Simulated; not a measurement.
# O6WSr2V, revPBE +U: a self-consistent calculation at fixed positions

Program: an electronic-structure code (development build), plane waves with its own PAW datasets. The cell is a known structure type with other elements put in, at an estimated volume. It was generated, and needn't be a real material.

## Input

Lengths are in Å, energies in eV and positions fractional. Keys for the starting density, mixing and convergence are left out.

```yaml
crystal:
  lattice:
    - [0.0, 3.926254, 3.926254]
    - [3.926254, 0.0, 3.926254]
    - [3.926254, 3.926254, 0.0]
  atoms:
    - { symbol: O, position: [0.75, 0.25, 0.25] }
    - { symbol: O, position: [0.25, 0.75, 0.25] }
    - { symbol: O, position: [0.25, 0.75, 0.75] }
    - { symbol: O, position: [0.75, 0.25, 0.75] }
    - { symbol: O, position: [0.25, 0.25, 0.75] }
    - { symbol: O, position: [0.75, 0.75, 0.25] }
    - { symbol: W, position: [0.0, 0.0, 0.0], spin: 1.0 }
    - { symbol: Sr, position: [0.25, 0.25, 0.25] }
    - { symbol: Sr, position: [0.75, 0.75, 0.75] }
    - { symbol: V, position: [0.5, 0.5, 0.5], spin: 2.0 }
kpoints:
  mp_grid: { grid: [4, 4, 4], shift: [0.0, 0.0, 0.0] }
magnetization:
  spin_polarized: true
scf:
  occupations: { method: cold, width: 0.0847 }
hamiltonian:
  pseudopotentials: { kind: paw }
  xc: revpbe
  hubbard:
    projectors: all-electron-ortho-atomic
    sites:
      - { species: V, l: d, u_eff: 4.48 }
      - { species: W, l: d, u_eff: 2.58 }
    double_counting: amf
basis:
  ecutwfc: 420
```

## Result

- Free energy: -23831.7995 eV per cell, -2383.1800 eV per atom (its zero depends on the PAW datasets)
- Energy extrapolated to zero smearing: -23831.7999 eV per cell
- Valence electrons: 83
- k-points at the start of the run: 36 (the crystal's symmetry wasn't imposed)
- Spin: collinear, with every site's spin moment under 0.01 μB

Electrons near each atom are the smooth valence density's integral over a sphere (radii in Å: O 0.95, W 1.40, Sr 1.40, V 1.40). The spheres may overlap, only waves up to 11 Å⁻¹ are summed, and the values aren't ionic charges.

| Atom | Electrons |
|---|---|
| O 1 | 5.78 |
| O 2 | 5.78 |
| O 3 | 5.78 |
| O 4 | 5.78 |
| O 5 | 5.78 |
| O 6 | 5.78 |
| W 7 | 13.29 |
| Sr 8 | 8.05 |
| Sr 9 | 8.05 |
| V 10 | 13.20 |

Long-wave Fourier components of the smooth valence density, as its integral over the cell times exp(-iG·r), in electrons:

| h k l | d, Å | Re | Im |
|---|---|---|---|
| 0 0 1 | 4.534 | -0.28 | 0.00 |
| 0 1 0 | 4.534 | -0.28 | 0.00 |
| 1 0 0 | 4.534 | -0.28 | 0.00 |
| 1 1 1 | 4.534 | -0.28 | 0.00 |
| 0 1 1 | 3.926 | 17.1 | 0.00 |
| 1 0 1 | 3.926 | 17.1 | 0.00 |
| 1 1 0 | 3.926 | 17.0 | 0.00 |
| 1 2 1 | 2.776 | 14.2 | 0.00 |
| 2 1 1 | 2.776 | 14.2 | 0.00 |
| 0 1 -1 | 2.776 | 14.2 | 0.00 |
| 1 0 -1 | 2.776 | 14.2 | 0.00 |
| 1 1 2 | 2.776 | 14.2 | 0.00 |
| 1 -1 0 | 2.776 | 14.2 | 0.00 |
| 0 1 2 | 2.368 | -1.62 | 0.00 |

This state isn't known to be the ground state.
